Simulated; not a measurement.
# S6C2Ag2, PBE: a self-consistent calculation at fixed positions

Program: an electronic-structure code (development build), plane waves with its own PAW datasets. The cell is a known structure type with other elements put in, then strained and with its atoms displaced. It was generated, and needn't be a real material.

## Input

Lengths are in Å, energies in eV and positions fractional. Keys for the starting density, mixing and convergence are left out.

```yaml
crystal:
  lattice:
    - [5.454643, 3.404334, 0.000886]
    - [5.454762, -3.404525, 5.0e-05]
    - [1.527287, -3.4051, -5.242582]
  atoms:
    - { symbol: S, position: [0.187491, 0.171334, 0.039352] }
    - { symbol: S, position: [0.841353, 0.856348, 0.961339] }
    - { symbol: C, position: [0.361597, 0.936331, 0.405155] }
    - { symbol: C, position: [0.658707, 0.071115, 0.574169] }
    - { symbol: S, position: [0.281994, 0.218999, 0.537214] }
    - { symbol: S, position: [0.73519, 0.76233, 0.501282] }
    - { symbol: S, position: [0.288735, 0.664551, 0.631978] }
    - { symbol: S, position: [0.724816, 0.354722, 0.364628] }
    - { symbol: Ag, position: [0.246001, 0.75361, 0.992578] }
    - { symbol: Ag, position: [0.762712, 0.275876, 0.006569] }
kpoints:
  mp_grid: { grid: [4, 4, 4], shift: [0.0, 0.0, 0.0] }
magnetization:
  spin_polarized: false
scf:
  occupations: { method: fermi_dirac }
  lower_state_search: "off"
hamiltonian:
  pseudopotentials: { kind: paw }
  xc: pbe
basis:
  ecutwfc: 420
```

## Result

- Free energy: -21089.0058 eV per cell, -2108.9006 eV per atom (its zero depends on the PAW datasets)
- Energy extrapolated to zero smearing: -21088.8925 eV per cell
- Valence electrons: 82
- k-points at the start of the run: 36
- Spin: not polarised

Electrons near each atom are the smooth valence density's integral over a sphere (radii in Å: S 1.32, C 1.06, Ag 1.40). The spheres may overlap, only waves up to 11 Å⁻¹ are summed, and the values aren't ionic charges.

| Atom | Electrons |
|---|---|
| S 1 | 5.25 |
| S 2 | 5.21 |
| C 3 | 3.55 |
| C 4 | 3.48 |
| S 5 | 5.03 |
| S 6 | 5.13 |
| S 7 | 5.20 |
| S 8 | 5.24 |
| Ag 9 | 17.98 |
| Ag 10 | 17.95 |

Long-wave Fourier components of the smooth valence density, as its integral over the cell times exp(-iG·r), in electrons:

| h k l | d, Å | Re | Im |
|---|---|---|---|
| 0 1 1 | 5.370 | -6.90 | 0.07 |
| 1 0 0 | 5.369 | -1.04 | -0.02 |
| 0 0 1 | 5.242 | 21.1 | 0.70 |
| 1 1 0 | 5.237 | 25.9 | -3.88 |
| 1 0 -1 | 4.721 | 6.77 | -0.88 |
| 0 1 0 | 4.720 | 4.44 | 0.02 |
| 1 1 1 | 4.365 | 23.5 | -2.76 |
| 1 -1 -1 | 3.404 | -16.3 | -2.25 |
| 1 1 -1 | 3.275 | 31.8 | -2.58 |
| 0 1 2 | 3.207 | 1.32 | 0.23 |
| 1 0 1 | 3.206 | 10.7 | -0.61 |
| 1 2 1 | 3.204 | -13.6 | 2.79 |
| 2 1 0 | 3.204 | -1.91 | 1.10 |
| 1 -1 -2 | 2.856 | -21.7 | -0.28 |

This state isn't known to be the ground state.
